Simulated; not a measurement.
# YBi2Sn2, PBE: a self-consistent calculation at fixed positions

Program: an electronic-structure code (development build), plane waves with its own PAW datasets. The cell is a known structure type with other elements put in, then strained and with its atoms displaced. It was generated, and needn't be a real material.

## Input

Lengths are in Å, energies in eV and positions fractional. Keys for the starting density, mixing and convergence are left out.

```yaml
crystal:
  lattice:
    - [-0.039204, 4.864543, -0.001596]
    - [5.001877, -0.039204, 0.069024]
    - [2.402133, 2.414501, -5.798484]
  atoms:
    - { symbol: "Y", position: [0.998663, 0.002588, 0.015867] }
    - { symbol: Bi, position: [0.744286, 0.25966, 0.514107] }
    - { symbol: Bi, position: [0.254505, 0.770416, 0.504056] }
    - { symbol: Sn, position: [0.388694, 0.379755, 0.24805] }
    - { symbol: Sn, position: [0.631125, 0.61367, 0.756277] }
kpoints:
  mp_grid: { grid: [4, 4, 3], shift: [0.0, 0.5, 0.0] }
magnetization:
  spin_polarized: false
scf:
  occupations: { method: fermi_dirac }
  lower_state_search: "off"
hamiltonian:
  pseudopotentials: { kind: paw }
  xc: pbe
basis:
  ecutwfc: 420
```

## Result

- Free energy: -40687.8292 eV per cell, -8137.5658 eV per atom (its zero depends on the PAW datasets)
- Energy extrapolated to zero smearing: -40687.7502 eV per cell
- Valence electrons: 69
- k-points at the start of the run: 24
- Spin: not polarised

Electrons near each atom are the smooth valence density's integral over a sphere (radii in Å: Y 1.40, Bi 1.40, Sn 1.40). The spheres may overlap, only waves up to 11 Å⁻¹ are summed, and the values aren't ionic charges.

| Atom | Electrons |
|---|---|
| Y 1 | 8.69 |
| Bi 2 | 13.00 |
| Bi 3 | 12.99 |
| Sn 4 | 12.39 |
| Sn 5 | 12.43 |

Long-wave Fourier components of the smooth valence density, as its integral over the cell times exp(-iG·r), in electrons:

| h k l | d, Å | Re | Im |
|---|---|---|---|
| 0 0 1 | 5.830 | -15.5 | 0.54 |
| 0 1 0 | 4.642 | -7.79 | -0.53 |
| 0 1 1 | 4.551 | -7.47 | -0.96 |
| 1 0 1 | 4.490 | -7.75 | 0.48 |
| 1 0 0 | 4.489 | -8.76 | 1.02 |
| 1 -1 0 | 3.514 | 6.13 | -3.17 |
| 1 1 1 | 3.459 | 6.18 | 1.02 |
| 0 1 -1 | 3.110 | 15.2 | 0.84 |
| 1 0 2 | 3.037 | 16.9 | -2.05 |
| 1 -1 1 | 3.036 | 22.0 | 0.19 |
| 1 0 -1 | 3.036 | 17.2 | 0.09 |
| 0 1 2 | 3.029 | 16.2 | -1.11 |
| 1 1 0 | 3.000 | 22.0 | -1.52 |
| 1 -1 -1 | 2.984 | 20.5 | 3.07 |

This state isn't known to be the ground state.
